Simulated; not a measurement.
# Ho2Ta2O8, a composed functional: a self-consistent calculation at fixed positions

Program: an electronic-structure code (development build), plane waves with its own PAW datasets. The cell is strained, with displaced atoms. It was generated, and needn't be a real material.

## Input

Lengths are in Å, energies in eV and positions fractional. Keys for the starting density, mixing and convergence are left out.

```yaml
crystal:
  lattice:
    - [5.015212, -0.036077, 0.029835]
    - [-0.038483, 5.448377, -0.015022]
    - [-0.555149, -0.010292, 5.21708]
  atoms:
    - { symbol: Ho, position: [0.491515, 0.727781, 0.254038] }
    - { symbol: Ho, position: [0.500979, 0.266762, 0.748095] }
    - { symbol: Ta, position: [0.985509, 0.190409, 0.239736] }
    - { symbol: Ta, position: [0.003479, 0.8048, 0.7511] }
    - { symbol: O, position: [0.242969, 0.416516, 0.407888] }
    - { symbol: O, position: [0.757124, 0.415957, 0.091727] }
    - { symbol: O, position: [0.748725, 0.579784, 0.596579] }
    - { symbol: O, position: [0.243451, 0.581802, 0.893466] }
    - { symbol: O, position: [0.224562, 0.062616, 0.001723] }
    - { symbol: O, position: [0.76714, 0.057437, 0.495832] }
    - { symbol: O, position: [0.777314, 0.931135, 0.994993] }
    - { symbol: O, position: [0.235632, 0.935011, 0.498568] }
kpoints:
  mp_grid: { grid: [4, 4, 4], shift: [0.5, 0.0, 0.5] }
magnetization:
  spin_polarized: false
scf:
  occupations: { method: fermi_dirac }
  lower_state_search: "off"
hamiltonian:
  pseudopotentials: { kind: paw }
  xc: { exchange: { pbe: 0.16, slater: 0.84 }, correlation: lda }
total_charge: 1
basis:
  ecutwfc: 420
```

## Result

- Free energy: -46258.8447 eV per cell, -3854.9037 eV per atom (its zero depends on the PAW datasets)
- Energy extrapolated to zero smearing: -46258.1084 eV per cell
- Valence electrons: 115
- k-points at the start of the run: 32
- Spin: not polarised

Electrons near each atom are the smooth valence density's integral over a sphere (radii in Å: Ho 1.40, Ta 1.40, O 0.95). The spheres may overlap, only waves up to 11 Å⁻¹ are summed, and the values aren't ionic charges.

| Atom | Electrons |
|---|---|
| Ho 1 | 18.93 |
| Ho 2 | 18.94 |
| Ta 3 | 12.11 |
| Ta 4 | 12.14 |
| O 5 | 5.69 |
| O 6 | 5.76 |
| O 7 | 5.72 |
| O 8 | 5.74 |
| O 9 | 5.76 |
| O 10 | 5.74 |
| O 11 | 5.77 |
| O 12 | 5.72 |

Long-wave Fourier components of the smooth valence density, as its integral over the cell times exp(-iG·r), in electrons:

| h k l | d, Å | Re | Im |
|---|---|---|---|
| 0 1 0 | 5.448 | 3.81 | 0.30 |
| 0 0 1 | 5.220 | -0.17 | 0.50 |
| 1 0 0 | 4.990 | -11.9 | -0.18 |
| 1 0 -1 | 3.802 | 1.92 | 0.53 |
| 0 1 -1 | 3.779 | -9.37 | -0.48 |
| 0 1 1 | 3.759 | 10.1 | -0.99 |
| 1 -1 0 | 3.707 | 9.53 | 0.18 |
| 1 1 0 | 3.653 | 12.5 | 0.36 |
| 1 0 1 | 3.439 | 1.99 | 0.28 |
| 1 -1 -1 | 3.128 | -40.2 | -0.82 |
| 1 1 -1 | 3.107 | 40.8 | 1.19 |
| 1 -1 1 | 2.926 | 38.3 | 0.16 |
| 1 1 1 | 2.890 | -36.7 | -1.82 |
| 0 2 0 | 2.724 | -12.7 | -0.43 |

This state isn't known to be the ground state.
